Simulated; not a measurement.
# K4As2Ag2, PBE: a self-consistent calculation at fixed positions

Program: an electronic-structure code (development build), plane waves with its own PAW datasets. The cell is a crystal's, with a point defect. It was generated, and needn't be a real material.

## Input

Lengths are in Å, energies in eV and positions fractional. Keys for the starting density, mixing and convergence are left out.

```yaml
crystal:
  lattice:
    - [4.901731, 3.87254, 0.013522]
    - [4.878155, -3.842713, 0.00719]
    - [-0.012443, -0.004813, -5.900751]
  atoms:
    - { symbol: K, position: [0.696349, 0.993371, 0.777425] }
    - { symbol: K, position: [0.326315, 0.99031, 0.236975] }
    - { symbol: K, position: [0.969765, 0.679055, 0.299949] }
    - { symbol: K, position: [0.028158, 0.302222, 0.749943] }
    - { symbol: As, position: [0.573696, 0.502332, 0.026935] }
    - { symbol: Ag, position: [0.542501, 0.481184, 0.572237] }
    - { symbol: Ag, position: [0.159621, 0.831589, 0.742664] }
    - { symbol: As, position: [0.775645, 0.239914, 0.276409] }
kpoints:
  mp_grid: { grid: [3, 3, 3], shift: [0.0, 0.5, 0.5] }
magnetization:
  spin_polarized: false
scf:
  occupations: { method: fermi_dirac }
  lower_state_search: "off"
hamiltonian:
  pseudopotentials: { kind: paw }
  xc: pbe
basis:
  ecutwfc: 420
```

## Result

- Free energy: -31044.8067 eV per cell, -3880.6008 eV per atom (its zero depends on the PAW datasets)
- Energy extrapolated to zero smearing: -31044.7787 eV per cell
- Valence electrons: 104
- k-points at the start of the run: 14
- Spin: not polarised

Electrons near each atom are the smooth valence density's integral over a sphere (radii in Å: K 1.40, As 1.40, Ag 1.40). The spheres may overlap, only waves up to 11 Å⁻¹ are summed, and the values aren't ionic charges.

| Atom | Electrons |
|---|---|
| K 1 | 7.91 |
| K 2 | 7.86 |
| K 3 | 7.88 |
| K 4 | 7.92 |
| As 5 | 14.05 |
| Ag 6 | 18.07 |
| Ag 7 | 18.07 |
| As 8 | 14.17 |

Long-wave Fourier components of the smooth valence density, as the integral over the cell of the density times exp(-iG·r), in electrons:

| h k l | d, Å | Re | Im |
|---|---|---|---|
| 1 0 0 | 6.075 | -8.37 | 10.0 |
| 0 1 0 | 6.039 | -11.9 | 0.04 |
| 0 0 1 | 5.901 | -5.39 | 9.17 |
| 1 1 0 | 4.890 | 43.4 | -9.00 |
| 1 0 -1 | 4.241 | -15.2 | -2.32 |
| 1 0 1 | 4.225 | 13.8 | 3.35 |
| 0 1 -1 | 4.223 | 16.4 | -1.01 |
| 0 1 1 | 4.218 | -9.10 | 4.12 |
| 1 -1 0 | 3.858 | -1.50 | -20.1 |
| 1 1 -1 | 3.773 | -1.99 | -12.6 |
| 1 1 1 | 3.757 | -7.91 | 4.52 |
| 1 -1 -1 | 3.231 | 4.57 | -7.11 |
| 1 -1 1 | 3.226 | -3.77 | 11.8 |
| 2 0 0 | 3.038 | 4.71 | -21.8 |

This state isn't known to be the ground state.
